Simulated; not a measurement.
# Pt2Cu2As2S4Se, a composed functional: a self-consistent calculation at fixed positions

Program: an electronic-structure code (development build), plane waves with its own PAW datasets. The cell is a crystal's, with a point defect. It was generated, and needn't be a real material.

## Input

Lengths are in Å, energies in eV and positions fractional. Keys for the starting density, mixing and convergence are left out.

```yaml
crystal:
  lattice:
    - [3.928162, -0.000426, 0.00164]
    - [1.964981, -8.293944, 0.010134]
    - [-0.002556, 0.006867, -6.106429]
  atoms:
    - { symbol: Pt, position: [0.208793, 0.629431, 0.751878] }
    - { symbol: Pt, position: [0.863817, 0.372713, 0.236968] }
    - { symbol: Cu, position: [0.506551, 0.09356, 0.754904] }
    - { symbol: Cu, position: [0.596668, 0.909039, 0.227784] }
    - { symbol: As, position: [0.264929, 0.543971, 0.146372] }
    - { symbol: As, position: [0.81427, 0.44908, 0.629083] }
    - { symbol: S, position: [0.463539, 0.182374, 0.369212] }
    - { symbol: S, position: [0.64257, 0.823271, 0.833231] }
    - { symbol: S, position: [0.110655, 0.776454, 0.336876] }
    - { symbol: S, position: [0.9456, 0.236902, 0.844956] }
    - { symbol: Se, position: [0.158277, 0.865603, 0.013358] }
kpoints:
  mp_grid: { grid: [5, 2, 3], shift: [0.0, 0.5, 0.0] }
magnetization:
  spin_polarized: false
scf:
  occupations: { method: fermi_dirac }
  lower_state_search: "off"
hamiltonian:
  pseudopotentials: { kind: paw }
  xc: { exchange: r2scan, correlation: pbe }
basis:
  ecutwfc: 500
```

## Result

- Free energy: -57158.3586 eV per cell, -5196.2144 eV per atom (its zero depends on the PAW datasets)
- Energy extrapolated to zero smearing: -57158.2855 eV per cell
- Valence electrons: 144
- k-points at the start of the run: 15
- Spin: not polarised

Electrons near each atom are the smooth valence density's integral over a sphere (radii in Å: Pt 1.40, Cu 1.40, As 1.40, S 1.32, Se 1.40). The spheres may overlap, only waves up to 11 Å⁻¹ are summed, and the values aren't ionic charges.

| Atom | Electrons |
|---|---|
| Pt 1 | 17.12 |
| Pt 2 | 17.01 |
| Cu 3 | 18.59 |
| Cu 4 | 18.90 |
| As 5 | 14.33 |
| As 6 | 14.23 |
| S 7 | 5.28 |
| S 8 | 5.70 |
| S 9 | 5.71 |
| S 10 | 5.47 |
| Se 11 | 15.80 |

Long-wave Fourier components of the smooth valence density, as its integral over the cell times exp(-iG·r), in electrons:

| h k l | d, Å | Re | Im |
|---|---|---|---|
| 0 1 0 | 8.294 | -3.61 | 10.3 |
| 0 0 1 | 6.106 | 16.9 | -1.36 |
| 0 1 -1 | 4.923 | 6.16 | 14.8 |
| 0 1 1 | 4.912 | 15.5 | 15.4 |
| 0 2 0 | 4.147 | 17.8 | 13.8 |
| 1 1 0 | 3.823 | -7.12 | 6.69 |
| 1 0 0 | 3.822 | -6.74 | -3.34 |
| 0 2 -1 | 3.434 | -41.8 | 9.88 |
| 0 2 1 | 3.427 | 40.9 | 6.22 |
| 1 1 -1 | 3.242 | 19.6 | 5.38 |
| 1 0 -1 | 3.240 | -4.31 | -14.2 |
| 1 0 1 | 3.240 | 9.59 | -20.8 |
| 1 1 1 | 3.238 | 2.54 | 7.82 |
| 1 2 0 | 3.203 | -41.4 | 21.2 |

This state isn't known to be the ground state.
